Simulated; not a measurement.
# SnBi2I6, r2SCAN: a self-consistent calculation at fixed positions

Program: an electronic-structure code (development build), plane waves with its own PAW datasets. The cell is a known structure type with other elements put in, then strained and with its atoms displaced. It was generated, and needn't be a real material.

## Input

Lengths are in Å, energies in eV and positions fractional. Keys for the starting density, mixing and convergence are left out.

```yaml
crystal:
  lattice:
    - [-0.198408, 5.902311, 5.610909]
    - [5.856122, 0.148195, 5.264306]
    - [6.043732, 5.743318, -0.039414]
  atoms:
    - { symbol: Sn, position: [0.010871, 0.997947, 0.995104] }
    - { symbol: Bi, position: [0.252913, 0.25463, 0.240007] }
    - { symbol: Bi, position: [0.762073, 0.749133, 0.744753] }
    - { symbol: I, position: [0.766835, 0.246164, 0.229746] }
    - { symbol: I, position: [0.250354, 0.753984, 0.246876] }
    - { symbol: I, position: [0.241243, 0.756719, 0.752943] }
    - { symbol: I, position: [0.761077, 0.24218, 0.765395] }
    - { symbol: I, position: [0.246836, 0.240677, 0.752551] }
    - { symbol: I, position: [0.750589, 0.747178, 0.253379] }
kpoints:
  mp_grid: { grid: [3, 3, 3], shift: [0.0, 0.0, 0.5] }
magnetization:
  spin_polarized: false
scf:
  occupations: { method: fermi_dirac }
  lower_state_search: "off"
hamiltonian:
  pseudopotentials: { kind: paw }
  xc: r2scan
basis:
  ecutwfc: 500
```

## Result

- Free energy: -76027.2489 eV per cell, -8447.4721 eV per atom (its zero depends on the PAW datasets)
- Energy extrapolated to zero smearing: -76027.1082 eV per cell
- Valence electrons: 146
- k-points at the start of the run: 14
- Spin: not polarised

Electrons near each atom are the smooth valence density's integral over a sphere (radii in Å: Sn 1.40, Bi 1.40, I 1.40). The spheres may overlap, only waves up to 11 Å⁻¹ are summed, and the values aren't ionic charges.

| Atom | Electrons |
|---|---|
| Sn 1 | 12.23 |
| Bi 2 | 12.50 |
| Bi 3 | 12.49 |
| I 4 | 15.03 |
| I 5 | 15.06 |
| I 6 | 15.02 |
| I 7 | 15.08 |
| I 8 | 15.13 |
| I 9 | 15.07 |

Long-wave Fourier components of the smooth valence density, as its integral over the cell times exp(-iG·r), in electrons:

| h k l | d, Å | Re | Im |
|---|---|---|---|
| 1 0 0 | 6.901 | 16.8 | -0.94 |
| 0 0 1 | 6.635 | 16.3 | 0.41 |
| 1 1 1 | 6.592 | 14.9 | -0.34 |
| 0 1 0 | 6.351 | 14.2 | 0.20 |
| 0 1 1 | 6.038 | 16.7 | -1.90 |
| 1 0 1 | 5.742 | 16.5 | 2.22 |
| 1 1 0 | 5.442 | 16.0 | -2.21 |
| 1 0 -1 | 4.185 | 5.31 | -1.57 |
| 1 1 2 | 4.163 | 5.57 | 1.71 |
| 1 -1 0 | 4.159 | 5.25 | -0.67 |
| 2 1 1 | 4.063 | 4.99 | -0.68 |
| 1 2 1 | 3.914 | 4.92 | -3.67 |
| 0 1 -1 | 3.846 | 4.78 | -5.46 |
| 1 -1 -1 | 3.680 | 4.44 | -0.67 |

This state isn't known to be the ground state.
